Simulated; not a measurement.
# Ca3NP, a composed functional: a self-consistent calculation at fixed positions

Program: an electronic-structure code (development build), plane waves with its own PAW datasets. The cell matches entry 1527232 of the Crystallography Open Database, at 0.982 times its volume per atom.

## Input

Lengths are in Å, energies in eV and positions fractional. Keys for the starting density, mixing and convergence are left out.

```yaml
crystal:
  lattice:
    - [4.702049, 0.0, 0.0]
    - [0.0, 4.702049, 0.0]
    - [0.0, 0.0, 4.702049]
  atoms:
    - { symbol: Ca, position: [0.0, 0.5, 0.5] }
    - { symbol: Ca, position: [0.5, 0.0, 0.5] }
    - { symbol: Ca, position: [0.5, 0.5, 0.0] }
    - { symbol: "N", position: [0.5, 0.5, 0.5] }
    - { symbol: P, position: [0.0, 0.0, 0.0] }
kpoints:
  mp_grid: { grid: [4, 4, 4], shift: [0.0, 0.0, 0.0] }
magnetization:
  spin_polarized: false
scf:
  occupations: { method: gaussian, width: 0.1141 }
  lower_state_search: "off"
hamiltonian:
  pseudopotentials: { kind: paw }
  xc: { exchange: r2scan, correlation: pbesol }
basis:
  ecutwfc: 500
```

## Result

- Free energy: -6629.3659 eV per cell, -1325.8732 eV per atom (its zero depends on the PAW datasets)
- Energy extrapolated to zero smearing: -6629.3659 eV per cell
- Valence electrons: 40
- k-points at the start of the run: 10
- Spin: not polarised

Electrons near each atom are the smooth valence density's integral over a sphere (radii in Å: Ca 1.40, N 1.02, P 1.39). The spheres may overlap, only waves up to 11 Å⁻¹ are summed, and the values aren't ionic charges.

| Atom | Electrons |
|---|---|
| Ca 1 | 8.56 |
| Ca 2 | 8.56 |
| Ca 3 | 8.56 |
| N 4 | 4.92 |
| P 5 | 4.36 |

Long-wave Fourier components of the smooth valence density, as its integral over the cell times exp(-iG·r), in electrons:

| h k l | d, Å | Re | Im |
|---|---|---|---|
| 0 0 1 | 4.702 | -8.63 | 0.00 |
| 0 1 0 | 4.702 | -8.63 | 0.00 |
| 1 0 0 | 4.702 | -8.63 | 0.00 |
| 0 1 1 | 3.325 | 0.21 | 0.00 |
| 0 1 -1 | 3.325 | 0.21 | 0.00 |
| 1 0 1 | 3.325 | 0.21 | 0.00 |
| 1 0 -1 | 3.325 | 0.21 | 0.00 |
| 1 1 0 | 3.325 | 0.21 | 0.00 |
| 1 -1 0 | 3.325 | 0.21 | 0.00 |
| 1 1 1 | 2.715 | 13.6 | 0.00 |
| 1 1 -1 | 2.715 | 13.6 | 0.00 |
| 1 -1 1 | 2.715 | 13.6 | 0.00 |
| 1 -1 -1 | 2.715 | 13.6 | 0.00 |
| 0 0 2 | 2.351 | 16.8 | 0.00 |

This state isn't known to be the ground state.
